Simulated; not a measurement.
# YbH2Ru3, r2SCAN: a self-consistent calculation at fixed positions

Program: an electronic-structure code (development build), plane waves with its own PAW datasets. The cell is a slab in vacuum. It was generated, and needn't be a real material.

## Input

Lengths are in Å, energies in eV and positions fractional. Keys for the starting density, mixing and convergence are left out.

```yaml
crystal:
  lattice:
    - [5.684711, 0.0, 0.0]
    - [0.063521, 3.055306, 0.0]
    - [0.0, 0.0, 21.09875437]
  atoms:
    - { symbol: Yb, position: [0.288455, 0.996443, 0.51906771], spin: 1.0 }
    - { symbol: H, position: [0.785898, 0.977314, 0.59713262], spin: 0.0 }
    - { symbol: H, position: [0.774769, 0.009082, 0.44189757], spin: 0.0 }
    - { symbol: Ru, position: [0.52818, 0.540448, 0.40286739], spin: 2.0 }
    - { symbol: Ru, position: [0.027583, 0.475685, 0.40690741], spin: 2.0 }
    - { symbol: Ru, position: [0.770834, 0.482128, 0.5180543], spin: 2.0 }
kpoints:
  mp_grid: { grid: [3, 6, 1], shift: [0.5, 0.0, 0.0] }
magnetization:
  spin_polarized: true
scf:
  occupations: { method: fermi_dirac }
hamiltonian:
  pseudopotentials: { kind: paw }
  xc: r2scan
efield:
  axis: 3
  dipole_correction: true
basis:
  ecutwfc: 500
```

## Result

- Free energy: -31503.4637 eV per cell, -5250.5773 eV per atom (its zero depends on the PAW datasets)
- Energy extrapolated to zero smearing: -31503.3643 eV per cell
- Valence electrons: 74
- k-points at the start of the run: 10
- Spin: collinear
- Total spin moment of the cell: about 6.0 μB

Electrons near each atom are the smooth valence density's integral over a sphere (radii in Å: Yb 1.40, H 0.66, Ru 1.40). The spheres may overlap, only waves up to 11 Å⁻¹ are summed, and the values aren't ionic charges. The spin moments are the program's own, from other spheres that don't overlap.

| Atom | Electrons | Spin moment, μB |
|---|---|---|
| Yb 1 | 22.04 | 0.18 |
| H 2 | 0.52 | -0.03 |
| H 3 | 0.57 | 0.00 |
| Ru 4 | 14.71 | 1.67 |
| Ru 5 | 14.72 | 1.65 |
| Ru 6 | 14.79 | 1.37 |

Long-wave Fourier components of the smooth valence density, as its integral over the cell times exp(-iG·r), in electrons:

| h k l | d, Å | Re | Im |
|---|---|---|---|
| 0 0 1 | 21.099 | -67.2 | -13.0 |
| 0 0 2 | 10.549 | 49.5 | 19.3 |
| 0 0 3 | 7.033 | -28.1 | -15.6 |
| 1 0 0 | 5.684 | -2.89 | -4.94 |
| 1 0 1 | 5.488 | 3.34 | 5.12 |
| 1 0 -1 | 5.488 | 2.09 | 5.19 |
| 0 0 4 | 5.275 | 10.4 | 3.34 |
| 1 0 2 | 5.003 | -3.67 | -5.27 |
| 1 0 -2 | 5.003 | -0.95 | -6.09 |
| 1 0 3 | 4.420 | 4.23 | 5.02 |
| 1 0 -3 | 4.420 | -0.29 | 7.45 |
| 0 0 5 | 4.220 | -1.29 | 12.8 |
| 1 0 4 | 3.866 | -5.22 | -4.25 |
| 1 0 -4 | 3.866 | 1.30 | -8.70 |

This state isn't known to be the ground state.
